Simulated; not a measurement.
# H2Ba3Cl2O5, r2SCAN: a self-consistent calculation at fixed positions

Program: an electronic-structure code (development build), plane waves with its own PAW datasets. The cell is a known structure type with other elements put in, at an estimated volume. It was generated, and needn't be a real material.

## Input

Lengths are in Å, energies in eV and positions fractional. Keys for the starting density, mixing and convergence are left out.

```yaml
crystal:
  lattice:
    - [0.0, 4.057256, 0.0]
    - [4.057256, 0.0, 0.0]
    - [2.028628, 2.028628, -11.830206]
  atoms:
    - { symbol: H, position: [0.5828, 0.5828, 0.8344] }
    - { symbol: H, position: [0.4172, 0.4172, 0.1656] }
    - { symbol: Ba, position: [0.0, 0.0, 0.0] }
    - { symbol: Ba, position: [0.1643, 0.1643, 0.6714] }
    - { symbol: Ba, position: [0.8357, 0.8357, 0.3286] }
    - { symbol: Cl, position: [0.7095, 0.7095, 0.581] }
    - { symbol: Cl, position: [0.2905, 0.2905, 0.419] }
    - { symbol: O, position: [0.5, 0.5, 0.0] }
    - { symbol: O, position: [0.5907, 0.0907, 0.8186] }
    - { symbol: O, position: [0.0907, 0.5907, 0.8186] }
    - { symbol: O, position: [0.4093, 0.9093, 0.1814] }
    - { symbol: O, position: [0.9093, 0.4093, 0.1814] }
kpoints:
  mp_grid: { grid: [5, 5, 2], shift: [0.0, 0.0, 0.0] }
magnetization:
  spin_polarized: false
scf:
  occupations: { method: fermi_dirac }
  lower_state_search: "off"
hamiltonian:
  pseudopotentials: { kind: paw }
  xc: r2scan
basis:
  ecutwfc: 500
```

## Result

- Free energy: -22934.5855 eV per cell, -1911.2155 eV per atom (its zero depends on the PAW datasets)
- Energy extrapolated to zero smearing: -22934.3684 eV per cell
- Valence electrons: 76
- k-points at the start of the run: 18
- Spin: not polarised

Electrons near each atom are the smooth valence density's integral over a sphere (radii in Å: H 0.66, Ba 1.40, Cl 1.28, O 0.95). The spheres may overlap, only waves up to 11 Å⁻¹ are summed, and the values aren't ionic charges.

| Atom | Electrons |
|---|---|
| H 1 | 0.32 |
| H 2 | 0.32 |
| Ba 3 | 7.33 |
| Ba 4 | 7.43 |
| Ba 5 | 7.43 |
| Cl 6 | 6.32 |
| Cl 7 | 6.32 |
| O 8 | 5.35 |
| O 9 | 5.38 |
| O 10 | 5.38 |
| O 11 | 5.38 |
| O 12 | 5.38 |

Long-wave Fourier components of the smooth valence density, as its integral over the cell times exp(-iG·r), in electrons:

| h k l | d, Å | Re | Im |
|---|---|---|---|
| 0 0 1 | 11.830 | 5.53 | 0.00 |
| 0 0 2 | 5.915 | -4.30 | 0.00 |
| 0 1 0 | 3.999 | 2.02 | 0.00 |
| 0 1 1 | 3.999 | 2.02 | 0.00 |
| 1 0 0 | 3.999 | 2.02 | 0.00 |
| 1 0 1 | 3.999 | 2.02 | 0.00 |
| 0 0 3 | 3.943 | -0.72 | 0.00 |
| 0 1 2 | 3.608 | -3.44 | 0.00 |
| 0 1 -1 | 3.608 | -3.44 | 0.00 |
| 1 0 2 | 3.608 | -3.44 | 0.00 |
| 1 0 -1 | 3.608 | -3.44 | 0.00 |
| 0 1 3 | 3.080 | -4.04 | 0.00 |
| 0 1 -2 | 3.080 | -4.04 | 0.00 |
| 1 0 3 | 3.080 | -4.04 | 0.00 |

This state isn't known to be the ground state.
